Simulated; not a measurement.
# Re4Ho4, PBE: a self-consistent calculation at fixed positions

Program: an electronic-structure code (development build), plane waves with its own PAW datasets. The cell is a known structure type with other elements put in, at an estimated volume. It was generated, and needn't be a real material.

## Input

Lengths are in Å, energies in eV and positions fractional. Keys for the starting density, mixing and convergence are left out.

```yaml
crystal:
  lattice:
    - [5.36776247, 0.0, 0.0]
    - [0.0, 5.36776247, 0.0]
    - [0.0, 0.0, 5.36776247]
  atoms:
    - { symbol: Re, position: [0.14, 0.14, 0.14], spin: 2.0 }
    - { symbol: Re, position: [0.36, 0.86, 0.64], spin: -2.0 }
    - { symbol: Re, position: [0.64, 0.36, 0.86], spin: 2.0 }
    - { symbol: Re, position: [0.86, 0.64, 0.36], spin: -2.0 }
    - { symbol: Ho, position: [0.84, 0.84, 0.84], spin: 4.0 }
    - { symbol: Ho, position: [0.66, 0.16, 0.34], spin: -4.0 }
    - { symbol: Ho, position: [0.34, 0.66, 0.16], spin: 4.0 }
    - { symbol: Ho, position: [0.16, 0.34, 0.66], spin: -4.0 }
kpoints:
  mp_grid: { grid: [4, 4, 4], shift: [0.0, 0.0, 0.0] }
magnetization:
  spin_polarized: true
scf:
  occupations: { method: fermi_dirac }
hamiltonian:
  pseudopotentials: { kind: paw }
  xc: pbe
basis:
  ecutwfc: 420
```

## Result

- Free energy: -88742.8568 eV per cell, -11092.8571 eV per atom (its zero depends on the PAW datasets)
- Energy extrapolated to zero smearing: -88742.5840 eV per cell
- Valence electrons: 144
- k-points at the start of the run: 30
- Spin: collinear
- Total spin moment of the cell: about 0.0 μB

Electrons near each atom are the smooth valence density's integral over a sphere (radii in Å: Re 1.40, Ho 1.40). The spheres may overlap, only waves up to 11 Å⁻¹ are summed, and the values aren't ionic charges. The spin moments are the program's own, from other spheres that don't overlap.

| Atom | Electrons | Spin moment, μB |
|---|---|---|
| Re 1 | 13.60 | 0.01 |
| Re 2 | 13.60 | -0.01 |
| Re 3 | 13.60 | 0.01 |
| Re 4 | 13.60 | -0.01 |
| Ho 5 | 19.28 | 3.78 |
| Ho 6 | 19.28 | -3.78 |
| Ho 7 | 19.28 | 3.78 |
| Ho 8 | 19.28 | -3.78 |

Long-wave Fourier components of the smooth valence density, as its integral over the cell times exp(-iG·r), in electrons:

| h k l | d, Å | Re | Im |
|---|---|---|---|
| 0 1 1 | 3.796 | 0.00 | 8.12 |
| 0 1 -1 | 3.796 | 0.00 | 8.12 |
| 1 0 1 | 3.796 | 0.00 | 8.13 |
| 1 0 -1 | 3.796 | 0.00 | -8.13 |
| 1 1 0 | 3.796 | 0.00 | 8.12 |
| 1 -1 0 | 3.796 | 0.00 | 8.12 |
| 1 1 1 | 3.099 | 17.4 | -17.6 |
| 1 1 -1 | 3.099 | 17.4 | 17.6 |
| 1 -1 1 | 3.099 | 17.4 | 17.6 |
| 1 -1 -1 | 3.099 | 17.4 | -17.6 |
| 0 0 2 | 2.684 | -26.6 | 0.00 |
| 0 2 0 | 2.684 | -26.6 | 0.00 |
| 2 0 0 | 2.684 | -26.6 | 0.00 |
| 0 1 2 | 2.401 | 0.00 | 6.46 |

This state isn't known to be the ground state. An open f shell has many self-consistent states, and a run often ends in a higher one.
